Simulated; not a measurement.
# BaHg4Ge3, r2SCAN: a self-consistent calculation at fixed positions

Program: an electronic-structure code (development build), plane waves with its own PAW datasets. The cell is a known structure type with other elements put in, at an estimated volume. It was generated, and needn't be a real material.

## Input

Lengths are in Å, energies in eV and positions fractional. Keys for the starting density, mixing and convergence are left out.

```yaml
crystal:
  lattice:
    - [5.016955, 0.0, 0.0]
    - [0.0, 5.016955, 0.0]
    - [0.0, 0.0, 9.469794]
  atoms:
    - { symbol: Ba, position: [0.0, 0.0, 0.0] }
    - { symbol: Hg, position: [0.0, 0.5, 0.31879] }
    - { symbol: Hg, position: [0.5, 0.0, 0.31879] }
    - { symbol: Hg, position: [0.0, 0.5, 0.68121] }
    - { symbol: Hg, position: [0.5, 0.0, 0.68121] }
    - { symbol: Ge, position: [0.0, 0.0, 0.5] }
    - { symbol: Ge, position: [0.5, 0.5, 0.14723] }
    - { symbol: Ge, position: [0.5, 0.5, 0.85277] }
kpoints:
  mp_grid: { grid: [4, 4, 2], shift: [0.5, 0.5, 0.5] }
magnetization:
  spin_polarized: false
scf:
  occupations: { method: fermi_dirac }
  lower_state_search: "off"
hamiltonian:
  pseudopotentials: { kind: paw }
  xc: r2scan
basis:
  ecutwfc: 500
```

## Result

- Free energy: -74184.6893 eV per cell, -9273.0862 eV per atom (its zero depends on the PAW datasets)
- Energy extrapolated to zero smearing: -74184.6344 eV per cell
- Valence electrons: 132
- k-points at the start of the run: 3
- Spin: not polarised

Electrons near each atom are the smooth valence density's integral over a sphere (radii in Å: Ba 1.40, Hg 1.40, Ge 1.40). The spheres may overlap, only waves up to 11 Å⁻¹ are summed, and the values aren't ionic charges.

| Atom | Electrons |
|---|---|
| Ba 1 | 7.29 |
| Hg 2 | 18.51 |
| Hg 3 | 18.51 |
| Hg 4 | 18.51 |
| Hg 5 | 18.51 |
| Ge 6 | 12.63 |
| Ge 7 | 12.66 |
| Ge 8 | 12.66 |

Long-wave Fourier components of the smooth valence density, as its integral over the cell times exp(-iG·r), in electrons:

| h k l | d, Å | Re | Im |
|---|---|---|---|
| 0 0 1 | 9.470 | -20.4 | 0.00 |
| 0 1 0 | 5.017 | -5.74 | 0.00 |
| 1 0 0 | 5.017 | -5.74 | 0.00 |
| 0 0 2 | 4.735 | -31.1 | 0.00 |
| 0 1 1 | 4.433 | -19.8 | 0.00 |
| 0 1 -1 | 4.433 | -19.8 | 0.00 |
| 1 0 1 | 4.433 | -19.8 | 0.00 |
| 1 0 -1 | 4.433 | -19.8 | 0.00 |
| 1 1 0 | 3.547 | -20.7 | 0.00 |
| 1 -1 0 | 3.547 | -20.7 | 0.00 |
| 0 1 2 | 3.443 | 20.2 | 0.00 |
| 0 1 -2 | 3.443 | 20.2 | 0.00 |
| 1 0 2 | 3.443 | 20.2 | 0.00 |
| 1 0 -2 | 3.443 | 20.2 | 0.00 |

This state isn't known to be the ground state.
